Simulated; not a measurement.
# WIr2S4, PBE: a self-consistent calculation at fixed positions

Program: an electronic-structure code (development build), plane waves with its own PAW datasets. The cell is a known structure type with other elements put in, at an estimated volume. It was generated, and needn't be a real material.

## Input

Lengths are in Å, energies in eV and positions fractional. Keys for the starting density, mixing and convergence are left out.

```yaml
crystal:
  lattice:
    - [0.0, 5.445859, 0.0]
    - [5.445859, 0.0, 0.0]
    - [2.72293, 2.72293, -5.03581]
  atoms:
    - { symbol: W, position: [0.0, 0.0, 0.0] }
    - { symbol: Ir, position: [0.0, 0.5, 0.0] }
    - { symbol: Ir, position: [0.5, 0.0, 0.0] }
    - { symbol: S, position: [0.357, 0.357, 0.7622] }
    - { symbol: S, position: [0.643, 0.1192, 0.2378] }
    - { symbol: S, position: [0.8808, 0.8808, 0.7622] }
    - { symbol: S, position: [0.1192, 0.643, 0.2378] }
kpoints:
  mp_grid: { grid: [4, 4, 4], shift: [0.0, 0.0, 0.0] }
magnetization:
  spin_polarized: false
scf:
  occupations: { method: cold, width: 0.0284 }
  lower_state_search: "off"
hamiltonian:
  pseudopotentials: { kind: paw }
  xc: pbe
basis:
  ecutwfc: 420
```

## Result

- Free energy: -37864.5450 eV per cell, -5409.2207 eV per atom (its zero depends on the PAW datasets)
- Energy extrapolated to zero smearing: -37864.5446 eV per cell
- Valence electrons: 72
- k-points at the start of the run: 13
- Spin: not polarised

Electrons near each atom are the smooth valence density's integral over a sphere (radii in Å: W 1.40, Ir 1.40, S 1.32). The spheres may overlap, only waves up to 11 Å⁻¹ are summed, and the values aren't ionic charges.

| Atom | Electrons |
|---|---|
| W 1 | 13.39 |
| Ir 2 | 16.42 |
| Ir 3 | 16.42 |
| S 4 | 5.80 |
| S 5 | 5.80 |
| S 6 | 5.80 |
| S 7 | 5.80 |

Long-wave Fourier components of the smooth valence density, as its integral over the cell times exp(-iG·r), in electrons:

| h k l | d, Å | Re | Im |
|---|---|---|---|
| 0 0 1 | 5.036 | 39.9 | 0.00 |
| 0 1 1 | 4.790 | 11.6 | 0.00 |
| 1 0 1 | 4.790 | 11.6 | 0.00 |
| 0 1 0 | 4.790 | 11.6 | 0.00 |
| 1 0 0 | 4.790 | 11.6 | 0.00 |
| 1 1 1 | 3.851 | -14.8 | 0.00 |
| 1 -1 0 | 3.851 | -14.8 | 0.00 |
| 1 1 2 | 3.059 | -12.7 | -10.5 |
| 1 1 0 | 3.059 | -12.7 | 10.5 |
| 1 -1 1 | 3.059 | -12.7 | 10.5 |
| 1 -1 -1 | 3.059 | -12.7 | -10.5 |
| 0 1 2 | 2.858 | 6.51 | 0.00 |
| 1 0 2 | 2.858 | 6.51 | 0.00 |
| 0 1 -1 | 2.858 | 6.51 | 0.00 |

This state isn't known to be the ground state.
